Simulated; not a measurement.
# Hf4Pd4Sn4, revPBE +U: a self-consistent calculation at fixed positions

Program: an electronic-structure code (development build), plane waves with its own PAW datasets. The cell is a known structure type with other elements put in, at an estimated volume. It was generated, and needn't be a real material.

## Input

Lengths are in Å, energies in eV and positions fractional. Keys for the starting density, mixing and convergence are left out.

```yaml
crystal:
  lattice:
    - [6.995585, 0.0, 0.0]
    - [0.0, 4.379845, 0.0]
    - [0.0, 0.0, 7.467261]
  atoms:
    - { symbol: Hf, position: [0.0, 0.25, 0.7] }
    - { symbol: Hf, position: [0.5, 0.75, 0.2] }
    - { symbol: Hf, position: [0.5, 0.25, 0.8] }
    - { symbol: Hf, position: [0.0, 0.75, 0.3] }
    - { symbol: Pd, position: [0.199, 0.25, 0.09] }
    - { symbol: Pd, position: [0.301, 0.75, 0.59] }
    - { symbol: Pd, position: [0.699, 0.25, 0.41] }
    - { symbol: Pd, position: [0.801, 0.75, 0.91] }
    - { symbol: Sn, position: [0.301, 0.25, 0.41] }
    - { symbol: Sn, position: [0.199, 0.75, 0.91] }
    - { symbol: Sn, position: [0.801, 0.25, 0.09] }
    - { symbol: Sn, position: [0.699, 0.75, 0.59] }
kpoints:
  mp_grid: { grid: [3, 4, 3], shift: [0.5, 0.5, 0.0] }
magnetization:
  spin_polarized: false
scf:
  occupations: { method: cold, width: 0.2992 }
  lower_state_search: "off"
hamiltonian:
  pseudopotentials: { kind: paw }
  xc: revpbe
  hubbard:
    projectors: all-electron-ortho-atomic
    sites: [{ species: Pd, l: d, u_eff: 2.84 }]
basis:
  ecutwfc: 420
```

## Result

- Free energy: -114957.1226 eV per cell, -9579.7602 eV per atom (its zero depends on the PAW datasets)
- Energy extrapolated to zero smearing: -114957.0859 eV per cell
- Valence electrons: 232
- k-points at the start of the run: 8
- Spin: not polarised

Electrons near each atom are the smooth valence density's integral over a sphere (radii in Å: Hf 1.40, Pd 1.40, Sn 1.40). The spheres may overlap, only waves up to 11 Å⁻¹ are summed, and the values aren't ionic charges.

| Atom | Electrons |
|---|---|
| Hf 1 | 23.78 |
| Hf 2 | 23.78 |
| Hf 3 | 23.78 |
| Hf 4 | 23.78 |
| Pd 5 | 17.67 |
| Pd 6 | 17.67 |
| Pd 7 | 17.67 |
| Pd 8 | 17.67 |
| Sn 9 | 12.63 |
| Sn 10 | 12.63 |
| Sn 11 | 12.63 |
| Sn 12 | 12.63 |

Eigenvalues of the Hubbard occupation matrices (for one spin):

- Pd 5 4d: 0.93 0.93 0.93 0.95 0.96
- Pd 6 4d: 0.93 0.93 0.93 0.95 0.96
- Pd 7 4d: 0.93 0.93 0.93 0.95 0.96
- Pd 8 4d: 0.93 0.93 0.93 0.95 0.96

Long-wave Fourier components of the smooth valence density, as the integral over the cell of the density times exp(-iG·r), in electrons:

| h k l | d, Å | Re | Im |
|---|---|---|---|
| 1 0 1 | 5.105 | 0.97 | 0.00 |
| 1 0 -1 | 5.105 | 0.97 | 0.00 |
| 0 1 1 | 3.778 | 25.0 | 0.00 |
| 0 1 -1 | 3.778 | -25.0 | 0.00 |
| 0 0 2 | 3.734 | -24.0 | 0.00 |
| 2 0 0 | 3.498 | 4.46 | 0.00 |
| 1 1 1 | 3.324 | -12.0 | 0.00 |
| 1 1 -1 | 3.324 | -12.0 | 0.00 |
| 1 -1 1 | 3.324 | 12.0 | 0.00 |
| 1 -1 -1 | 3.324 | 12.0 | 0.00 |
| 1 0 2 | 3.294 | -12.8 | 0.00 |
| 1 0 -2 | 3.294 | 12.8 | 0.00 |
| 2 0 1 | 3.167 | -4.63 | 0.00 |
| 2 0 -1 | 3.167 | 4.63 | 0.00 |

This state isn't known to be the ground state.
